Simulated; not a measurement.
# Ta2S6Ag2, PBE with spin-orbit coupling: a self-consistent calculation at fixed positions

Program: an electronic-structure code (development build), plane waves with its own PAW datasets. The cell is strained, with displaced atoms. It was generated, and needn't be a real material.

## Input

Lengths are in Å, energies in eV and positions fractional. Keys for the starting density, mixing and convergence are left out.

```yaml
crystal:
  lattice:
    - [3.422767, 0.001619, -0.020554]
    - [1.708012, -7.050036, 0.01468]
    - [0.047183, 0.027507, -7.881042]
  atoms:
    - { symbol: Ta, position: [0.292029, 0.469054, 0.760122] }
    - { symbol: Ta, position: [0.711326, 0.536156, 0.247686] }
    - { symbol: S, position: [0.913677, 0.210278, 0.752816] }
    - { symbol: S, position: [0.124884, 0.787485, 0.255414] }
    - { symbol: Ag, position: [0.998597, 0.99153, 0.483848] }
    - { symbol: Ag, position: [0.98544, 0.994927, 0.002037] }
    - { symbol: S, position: [0.668353, 0.669481, 0.59393] }
    - { symbol: S, position: [0.343968, 0.350704, 0.064375] }
    - { symbol: S, position: [0.341476, 0.326677, 0.434895] }
    - { symbol: S, position: [0.664027, 0.657507, 0.922897] }
kpoints:
  mp_grid: { grid: [5, 3, 3], shift: [0.0, 0.0, 0.0] }
magnetization:
  noncollinear: true
  spin_orbit: true
scf:
  occupations: { method: fermi_dirac }
hamiltonian:
  pseudopotentials: { kind: paw_fr }
  xc: pbe
total_charge: 1
basis:
  ecutwfc: 420
```

## Result

- Free energy: -40524.0828 eV per cell, -4052.4083 eV per atom (its zero depends on the PAW datasets)
- Energy extrapolated to zero smearing: -40524.0218 eV per cell
- Valence electrons: 99
- k-points at the start of the run: 23
- Spin: spinor wavefunctions, with every site's spin moment under 0.01 μB

Electrons near each atom are the smooth valence density's integral over a sphere (radii in Å: Ta 1.40, S 1.32, Ag 1.40). The spheres may overlap, only waves up to 11 Å⁻¹ are summed, and the values aren't ionic charges.

| Atom | Electrons |
|---|---|
| Ta 1 | 11.14 |
| Ta 2 | 11.00 |
| S 3 | 5.38 |
| S 4 | 5.54 |
| Ag 5 | 17.97 |
| Ag 6 | 17.90 |
| S 7 | 5.27 |
| S 8 | 5.34 |
| S 9 | 5.19 |
| S 10 | 5.37 |

Long-wave Fourier components of the smooth valence density, as its integral over the cell times exp(-iG·r), in electrons:

| h k l | d, Å | Re | Im |
|---|---|---|---|
| 0 0 1 | 7.880 | 1.19 | -0.81 |
| 0 1 0 | 7.051 | 4.73 | 1.93 |
| 0 1 -1 | 5.273 | -7.67 | 2.08 |
| 0 1 1 | 5.236 | 4.47 | -2.64 |
| 0 0 2 | 3.940 | 13.8 | 3.45 |
| 0 2 0 | 3.525 | 30.1 | 1.87 |
| 0 1 -2 | 3.450 | 35.7 | -2.32 |
| 0 1 2 | 3.429 | 36.8 | 1.85 |
| 1 0 0 | 3.327 | 21.6 | 0.93 |
| 1 1 0 | 3.325 | 26.9 | 2.14 |
| 0 2 -1 | 3.227 | -0.06 | 1.17 |
| 0 2 1 | 3.210 | 3.34 | -2.10 |
| 1 0 1 | 3.079 | 5.04 | -0.45 |
| 1 1 1 | 3.075 | -4.98 | -0.98 |

This state isn't known to be the ground state.
